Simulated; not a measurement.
# IrLa2In8, r2SCAN: a self-consistent calculation at fixed positions

Program: an electronic-structure code (development build), plane waves with its own PAW datasets. The cell is a slab in vacuum. It was generated, and needn't be a real material.

## Input

Lengths are in Å, energies in eV and positions fractional. Keys for the starting density, mixing and convergence are left out.

```yaml
crystal:
  lattice:
    - [4.55355, 0.0, 0.0]
    - [-0.23496, 11.940551, 0.0]
    - [0.0, 0.0, 12.839121]
  atoms:
    - { symbol: Ir, position: [0.065578, 0.516791, 0.08209] }
    - { symbol: La, position: [0.006542, 0.797824, 0.08163] }
    - { symbol: La, position: [0.034497, 0.200938, 0.090083] }
    - { symbol: In, position: [0.004726, 0.016595, 0.241729] }
    - { symbol: In, position: [0.486141, 0.997026, 0.091263] }
    - { symbol: In, position: [0.502509, 0.586731, 0.072833] }
    - { symbol: In, position: [0.980923, 0.628049, 0.277058] }
    - { symbol: In, position: [0.523903, 0.351436, 0.106466] }
    - { symbol: In, position: [0.958832, 0.384088, 0.266958] }
    - { symbol: In, position: [0.49102, 0.805413, 0.26105] }
    - { symbol: In, position: [0.492516, 0.203445, 0.265223] }
kpoints:
  mp_grid: { grid: [4, 2, 1], shift: [0.0, 0.5, 0.0] }
magnetization:
  spin_polarized: false
scf:
  occupations: { method: fermi_dirac }
  lower_state_search: "off"
hamiltonian:
  pseudopotentials: { kind: paw }
  xc: r2scan
basis:
  ecutwfc: 500
```

## Result

- Free energy: -69368.4977 eV per cell, -6306.2271 eV per atom (its zero depends on the PAW datasets)
- Energy extrapolated to zero smearing: -69368.3618 eV per cell
- Valence electrons: 143
- k-points at the start of the run: 4
- Spin: not polarised

Electrons near each atom are the smooth valence density's integral over a sphere (radii in Å: Ir 1.40, La 1.40, In 1.40). The spheres may overlap, only waves up to 11 Å⁻¹ are summed, and the values aren't ionic charges.

| Atom | Electrons |
|---|---|
| Ir 1 | 16.23 |
| La 2 | 8.21 |
| La 3 | 8.38 |
| In 4 | 11.49 |
| In 5 | 11.54 |
| In 6 | 12.06 |
| In 7 | 11.40 |
| In 8 | 11.73 |
| In 9 | 11.47 |
| In 10 | 11.41 |
| In 11 | 11.51 |

Long-wave Fourier components of the smooth valence density, as its integral over the cell times exp(-iG·r), in electrons:

| h k l | d, Å | Re | Im |
|---|---|---|---|
| 0 0 1 | 12.839 | 58.7 | -101 |
| 0 1 0 | 11.941 | -13.6 | -2.44 |
| 0 1 1 | 8.744 | -14.9 | 4.43 |
| 0 1 -1 | 8.744 | -7.74 | -5.37 |
| 0 0 2 | 6.420 | -25.3 | -49.8 |
| 0 2 0 | 5.970 | 8.30 | -3.45 |
| 0 1 2 | 5.654 | -14.0 | 11.5 |
| 0 1 -2 | 5.654 | -6.93 | -3.69 |
| 0 2 1 | 5.414 | 13.9 | -2.68 |
| 0 2 -1 | 5.414 | 15.1 | -1.60 |
| 1 0 0 | 4.553 | 5.26 | -3.95 |
| 0 2 2 | 4.372 | 14.2 | -17.9 |
| 0 2 -2 | 4.372 | 12.1 | 11.3 |
| 1 0 1 | 4.291 | -4.62 | -12.1 |

This state isn't known to be the ground state.
